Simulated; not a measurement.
# HoO4ClBi2, PBE: a self-consistent calculation at fixed positions

Program: an electronic-structure code (development build), plane waves with its own PAW datasets. The cell is a crystal's, with a point defect. It was generated, and needn't be a real material.

## Input

Lengths are in Å, energies in eV and positions fractional. Keys for the starting density, mixing and convergence are left out.

```yaml
crystal:
  lattice:
    - [3.852186, -0.010278, -0.011644]
    - [-0.010278, 3.82794, -0.019908]
    - [-0.026876, -0.045952, 8.85116]
  atoms:
    - { symbol: Ho, position: [0.995004, 0.974994, 0.985904] }
    - { symbol: O, position: [0.000716, 0.990462, 0.508845] }
    - { symbol: Cl, position: [0.468646, 0.994364, 0.826904] }
    - { symbol: O, position: [0.006702, 0.483396, 0.841728] }
    - { symbol: O, position: [0.509136, 0.018922, 0.188699] }
    - { symbol: O, position: [0.990744, 0.534278, 0.164535] }
    - { symbol: Bi, position: [0.444344, 0.500041, 0.722553] }
    - { symbol: Bi, position: [0.518764, 0.513962, 0.263427] }
kpoints:
  mp_grid: { grid: [5, 5, 2], shift: [0.5, 0.0, 0.0] }
magnetization:
  spin_polarized: false
scf:
  occupations: { method: fermi_dirac }
  lower_state_search: "off"
hamiltonian:
  pseudopotentials: { kind: paw }
  xc: pbe
basis:
  ecutwfc: 420
```

## Result

- Free energy: -39451.3359 eV per cell, -4931.4170 eV per atom (its zero depends on the PAW datasets)
- Energy extrapolated to zero smearing: -39450.9576 eV per cell
- Valence electrons: 82
- k-points at the start of the run: 26
- Spin: not polarised

Electrons near each atom are the smooth valence density's integral over a sphere (radii in Å: Ho 1.40, O 0.95, Cl 1.28, Bi 1.40). The spheres may overlap, only waves up to 11 Å⁻¹ are summed, and the values aren't ionic charges.

| Atom | Electrons |
|---|---|
| Ho 1 | 19.29 |
| O 2 | 5.29 |
| Cl 3 | 7.14 |
| O 4 | 5.81 |
| O 5 | 5.79 |
| O 6 | 5.76 |
| Bi 7 | 13.45 |
| Bi 8 | 13.13 |

Long-wave Fourier components of the smooth valence density, as the integral over the cell of the density times exp(-iG·r), in electrons:

| h k l | d, Å | Re | Im |
|---|---|---|---|
| 0 0 1 | 8.851 | 21.4 | 1.97 |
| 0 0 2 | 4.425 | -10.1 | 1.16 |
| 1 0 0 | 3.852 | 2.75 | -2.24 |
| 0 1 0 | 3.828 | 0.85 | 3.73 |
| 1 0 -1 | 3.540 | 8.38 | -2.30 |
| 0 1 -1 | 3.527 | 9.74 | 1.21 |
| 1 0 1 | 3.524 | 19.3 | 3.68 |
| 0 1 1 | 3.500 | 12.1 | 2.93 |
| 0 0 3 | 2.950 | -2.02 | 7.03 |
| 1 0 -2 | 2.914 | 32.8 | -1.41 |
| 0 1 -2 | 2.910 | 30.4 | -0.92 |
| 1 0 2 | 2.897 | 32.7 | 5.57 |
| 0 1 2 | 2.880 | 30.7 | 4.26 |
| 1 -1 0 | 2.723 | 14.9 | -0.96 |

This state isn't known to be the ground state. Spin polarisation was switched off, and a magnetic state may lie much lower.
